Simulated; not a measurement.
# VKF3, a composed functional: a self-consistent calculation at fixed positions

Program: an electronic-structure code (development build), plane waves with its own PAW datasets. The cell is a known structure type with other elements put in, at an estimated volume. It was generated, and needn't be a real material.

## Input

Lengths are in Å, energies in eV and positions fractional. Keys for the starting density, mixing and convergence are left out.

```yaml
crystal:
  lattice:
    - [-2.91857551, 0.0, 2.93035843]
    - [0.0, -4.06868975, 0.0]
    - [2.91857551, 0.0, 2.93035843]
  atoms:
    - { symbol: V, position: [0.0, 0.0, 0.0], spin: 2.0 }
    - { symbol: K, position: [0.517, 0.5, 0.517], spin: 0.0 }
    - { symbol: F, position: [0.021, 0.5, 0.021], spin: 0.0 }
    - { symbol: F, position: [0.031, 0.0, 0.539], spin: 0.0 }
    - { symbol: F, position: [0.539, 0.0, 0.031], spin: 0.0 }
kpoints:
  mp_grid: { grid: [3, 3, 3], shift: [0, 0, 0] }
magnetization:
  spin_polarized: true
scf:
  occupations: { method: methfessel_paxton, width: 0.0329 }
hamiltonian:
  pseudopotentials: { kind: paw }
  xc: { exchange: pbe, correlation: pbe, exx: { coeff: 0.2 } }
basis:
  ecutwfc: 420
```

## Result

The hybrid ran on the mesh above. Its free energy and density were then corrected to a 4×5×4 mesh, by adding the change that a PBE run showed between the two meshes.

- Free energy: -6881.0912 eV per cell, -1376.2182 eV per atom (its zero depends on the PAW datasets)
- Valence electrons: 43
- k-points at the start of the run: 8
- Spin: collinear
- Total spin moment of the cell: about 3.0 μB

Electrons near each atom are the smooth valence density's integral over a sphere (radii in Å: V 1.40, K 1.40, F 0.96). The spheres may overlap, only waves up to 11 Å⁻¹ are summed, and the values aren't ionic charges. The spin moments are the program's own, from other spheres that don't overlap.

| Atom | Electrons | Spin moment, μB |
|---|---|---|
| V 1 | 12.61 | 2.11 |
| K 2 | 7.83 | 0.00 |
| F 3 | 6.78 | 0.03 |
| F 4 | 6.79 | 0.03 |
| F 5 | 6.79 | 0.03 |

Long-wave Fourier components of the smooth valence density, as its integral over the cell times exp(-iG·r), in electrons:

| h k l | d, Å | Re | Im |
|---|---|---|---|
| 0 0 1 | 4.136 | 9.94 | 0.16 |
| 1 0 0 | 4.136 | 9.94 | 0.16 |
| 0 1 0 | 4.069 | 9.84 | 0.00 |
| 1 0 1 | 2.930 | 8.47 | 2.22 |
| 1 0 -1 | 2.919 | 7.74 | 0.00 |
| 0 1 1 | 2.900 | 7.75 | 0.47 |
| 0 1 -1 | 2.900 | 7.75 | -0.47 |
| 1 1 0 | 2.900 | 7.75 | 0.47 |
| 1 -1 0 | 2.900 | 7.75 | 0.47 |
| 1 1 1 | 2.378 | -9.93 | 6.14 |
| 1 -1 1 | 2.378 | -9.93 | 6.14 |
| 1 1 -1 | 2.372 | -11.0 | 0.00 |
| 1 -1 -1 | 2.372 | -11.0 | 0.00 |
| 0 0 2 | 2.068 | 20.7 | -5.30 |

This state isn't known to be the ground state.
